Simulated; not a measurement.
# Sm2P4Cu2, r2SCAN: a self-consistent calculation at fixed positions

Program: an electronic-structure code (development build), plane waves with its own PAW datasets. The cell matches entry 1536027 of the Crystallography Open Database, at 0.976 times its volume per atom.

## Input

Lengths are in Å, energies in eV and positions fractional. Keys for the starting density, mixing and convergence are left out.

```yaml
crystal:
  lattice:
    - [0.0, 3.807421, 0.0]
    - [3.807421, 0.0, 0.0]
    - [1.903711, 1.903711, -9.635583]
  atoms:
    - { symbol: Sm, position: [0.117, 0.117, 0.766] }
    - { symbol: Sm, position: [0.883, 0.883, 0.234] }
    - { symbol: P, position: [0.342, 0.342, 0.316] }
    - { symbol: P, position: [0.658, 0.658, 0.684] }
    - { symbol: Cu, position: [0.75, 0.25, 0.5] }
    - { symbol: Cu, position: [0.25, 0.75, 0.5] }
    - { symbol: P, position: [0.5, 0.0, 0.0] }
    - { symbol: P, position: [0.0, 0.5, 0.0] }
kpoints:
  mp_grid: { grid: [5, 5, 2], shift: [0.5, 0.5, 0.0] }
magnetization:
  spin_polarized: false
scf:
  occupations: { method: fermi_dirac }
hamiltonian:
  pseudopotentials: { kind: paw }
  xc: r2scan
basis:
  ecutwfc: 500
```

## Result

- Free energy: -32811.6832 eV per cell, -4101.4604 eV per atom (its zero depends on the PAW datasets)
- Energy extrapolated to zero smearing: -32811.5009 eV per cell
- Valence electrons: 90
- k-points at the start of the run: 26 (the crystal's symmetry wasn't imposed)
- Spin: not polarised

Electrons near each atom are the smooth valence density's integral over a sphere (radii in Å: Sm 1.40, P 1.39, Cu 1.40). The spheres may overlap, only waves up to 11 Å⁻¹ are summed, and the values aren't ionic charges.

| Atom | Electrons |
|---|---|
| Sm 1 | 13.85 |
| Sm 2 | 13.85 |
| P 3 | 4.69 |
| P 4 | 4.69 |
| Cu 5 | 18.57 |
| Cu 6 | 18.57 |
| P 7 | 4.43 |
| P 8 | 4.43 |

Long-wave Fourier components of the smooth valence density, as its integral over the cell times exp(-iG·r), in electrons:

| h k l | d, Å | Re | Im |
|---|---|---|---|
| 0 0 1 | 9.636 | -28.5 | 0.00 |
| 0 0 2 | 4.818 | 12.1 | 0.00 |
| 0 1 1 | 3.735 | 12.5 | -0.01 |
| 1 0 1 | 3.735 | 12.5 | 0.00 |
| 0 1 0 | 3.735 | 12.5 | -0.01 |
| 1 0 0 | 3.735 | 12.5 | 0.00 |
| 0 1 2 | 3.275 | -6.85 | 0.00 |
| 1 0 2 | 3.275 | -6.85 | 0.00 |
| 0 1 -1 | 3.275 | -6.85 | 0.00 |
| 1 0 -1 | 3.275 | -6.86 | 0.00 |
| 0 0 3 | 3.212 | -27.7 | 0.00 |
| 0 1 3 | 2.709 | -14.0 | 0.01 |
| 1 0 3 | 2.709 | -14.0 | 0.00 |
| 0 1 -2 | 2.709 | -14.0 | 0.01 |

This state isn't known to be the ground state.
